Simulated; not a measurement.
# Gd2Cs2Cd2Se6, PBE: a self-consistent calculation at fixed positions

Program: an electronic-structure code (development build), plane waves with its own PAW datasets. The cell is strained, with displaced atoms. It was generated, and needn't be a real material.

## Input

Lengths are in Å, energies in eV and positions fractional. Keys for the starting density, mixing and convergence are left out.

```yaml
crystal:
  lattice:
    - [4.268017, 0.060275, 0.011828]
    - [2.022485, -7.972008, 0.046938]
    - [-0.030838, 0.057809, -10.961637]
  atoms:
    - { symbol: Gd, position: [0.952992, 0.022029, 0.992786], spin: 7.0 }
    - { symbol: Gd, position: [0.967809, 0.990347, 0.491113], spin: -7.0 }
    - { symbol: Cs, position: [0.735775, 0.494024, 0.742676] }
    - { symbol: Cs, position: [0.214028, 0.509247, 0.272045] }
    - { symbol: Cd, position: [0.437873, 0.097697, 0.746209] }
    - { symbol: Cd, position: [0.568203, 0.939005, 0.267107] }
    - { symbol: Se, position: [0.387761, 0.293768, 0.952097] }
    - { symbol: Se, position: [0.614798, 0.749907, 0.454262] }
    - { symbol: Se, position: [0.573151, 0.759618, 0.062062] }
    - { symbol: Se, position: [0.377763, 0.23721, 0.529608] }
    - { symbol: Se, position: [0.034929, 0.883287, 0.753907] }
    - { symbol: Se, position: [0.938151, 0.108448, 0.252406] }
kpoints:
  mp_grid: { grid: [4, 3, 2], shift: [0.5, 0.0, 0.0] }
magnetization:
  spin_polarized: true
scf:
  occupations: { method: fermi_dirac }
hamiltonian:
  pseudopotentials: { kind: paw }
  xc: pbe
basis:
  ecutwfc: 420
```

## Result

- Free energy: -79344.6626 eV per cell, -6612.0552 eV per atom (its zero depends on the PAW datasets)
- Energy extrapolated to zero smearing: -79344.6604 eV per cell
- Valence electrons: 190
- k-points at the start of the run: 12
- Spin: collinear
- Total spin moment of the cell: about 0.0 μB

Electrons near each atom are the smooth valence density's integral over a sphere (radii in Å: Gd 1.40, Cs 1.40, Cd 1.40, Se 1.40). The spheres may overlap, only waves up to 11 Å⁻¹ are summed, and the values aren't ionic charges. The spin moments are the program's own, from other spheres that don't overlap.

| Atom | Electrons | Spin moment, μB |
|---|---|---|
| Gd 1 | 15.60 | 6.89 |
| Gd 2 | 15.70 | -6.88 |
| Cs 3 | 6.70 | 0.00 |
| Cs 4 | 6.70 | 0.00 |
| Cd 5 | 18.76 | 0.00 |
| Cd 6 | 19.00 | 0.00 |
| Se 7 | 14.97 | -0.01 |
| Se 8 | 15.12 | 0.01 |
| Se 9 | 14.99 | 0.00 |
| Se 10 | 15.06 | 0.00 |
| Se 11 | 15.06 | 0.00 |
| Se 12 | 15.26 | 0.00 |

Long-wave Fourier components of the smooth valence density, as its integral over the cell times exp(-iG·r), in electrons:

| h k l | d, Å | Re | Im |
|---|---|---|---|
| 0 0 1 | 10.961 | -4.79 | -2.85 |
| 0 1 0 | 7.999 | 70.9 | -3.64 |
| 0 1 -1 | 6.494 | -20.7 | 1.13 |
| 0 1 1 | 6.429 | 10.5 | -6.69 |
| 0 0 2 | 5.481 | 1.43 | 8.71 |
| 0 1 -2 | 4.544 | -15.5 | -2.66 |
| 0 1 2 | 4.499 | -10.2 | 1.64 |
| 1 0 0 | 4.152 | -19.4 | 6.11 |
| 1 1 0 | 4.094 | -12.8 | 11.6 |
| 0 2 0 | 4.000 | 5.63 | 0.39 |
| 1 0 -1 | 3.886 | -19.5 | -2.39 |
| 1 0 1 | 3.879 | 19.4 | 0.00 |
| 1 1 -1 | 3.846 | 24.2 | -1.71 |
| 1 1 1 | 3.825 | -6.54 | 1.83 |

This state isn't known to be the ground state.
